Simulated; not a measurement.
# NiO2H2, B3LYP5: a self-consistent calculation at fixed positions

Program: an electronic-structure code (development build), plane waves with its own PAW datasets. The cell matches entry 1548811 of the Crystallography Open Database, at 0.997 times its volume per atom.

## Input

Lengths are in Å, energies in eV and positions fractional. Keys for the starting density, mixing and convergence are left out.

```yaml
crystal:
  lattice:
    - [3.123675, 0.0, 0.0]
    - [-1.561838, 2.705184, 0.0]
    - [0.0, 0.0, 4.601397]
  atoms:
    - { symbol: Ni, position: [0.0, 0.0, 0.0] }
    - { symbol: O, position: [0.3333, 0.6667, 0.2153] }
    - { symbol: O, position: [0.6667, 0.3333, 0.7847] }
    - { symbol: H, position: [0.3333, 0.6667, 0.4537] }
    - { symbol: H, position: [0.6667, 0.3333, 0.5463] }
kpoints:
  mp_grid: { grid: [4, 4, 2], shift: [0, 0, 0] }
magnetization:
  spin_polarized: false
scf:
  occupations: { method: fermi_dirac }
hamiltonian:
  pseudopotentials: { kind: paw }
  xc: b3lyp5
basis:
  ecutwfc: 420
```

## Result

The hybrid ran on the mesh above. Its free energy and density were then corrected to a 7×7×4 mesh, by adding the change that a BLYP run showed between the two meshes.

- Free energy: -7009.3332 eV per cell, -1401.8666 eV per atom (its zero depends on the PAW datasets)
- Valence electrons: 32
- k-points at the start of the run: 14
- Spin: not polarised

Electrons near each atom are the smooth valence density's integral over a sphere (radii in Å: Ni 1.38, O 0.95, H 0.66). The spheres may overlap, only waves up to 11 Å⁻¹ are summed, and the values aren't ionic charges.

| Atom | Electrons |
|---|---|
| Ni 1 | 17.83 |
| O 2 | 5.75 |
| O 3 | 5.75 |
| H 4 | 0.78 |
| H 5 | 0.78 |

Long-wave Fourier components of the smooth valence density, as its integral over the cell times exp(-iG·r), in electrons:

| h k l | d, Å | Re | Im |
|---|---|---|---|
| 0 0 1 | 4.601 | 16.6 | 0.00 |
| 0 1 0 | 2.705 | 8.28 | 0.00 |
| 1 0 0 | 2.705 | 8.28 | 0.00 |
| 1 -1 0 | 2.705 | 8.31 | 0.00 |
| 0 1 1 | 2.332 | 17.7 | 0.00 |
| 0 1 -1 | 2.332 | 5.05 | 0.00 |
| 1 0 1 | 2.332 | 5.05 | 0.00 |
| 1 0 -1 | 2.332 | 17.7 | 0.00 |
| 1 -1 1 | 2.332 | 17.8 | 0.00 |
| 1 -1 -1 | 2.332 | 5.02 | 0.00 |
| 0 0 2 | 2.301 | 5.69 | 0.00 |
| 0 1 2 | 1.753 | 12.8 | 0.00 |
| 0 1 -2 | 1.753 | 9.92 | 0.00 |
| 1 0 2 | 1.753 | 9.92 | 0.00 |

A later search on this cell and these settings reached a state 187 meV per atom lower, so the state above isn't the ground state.
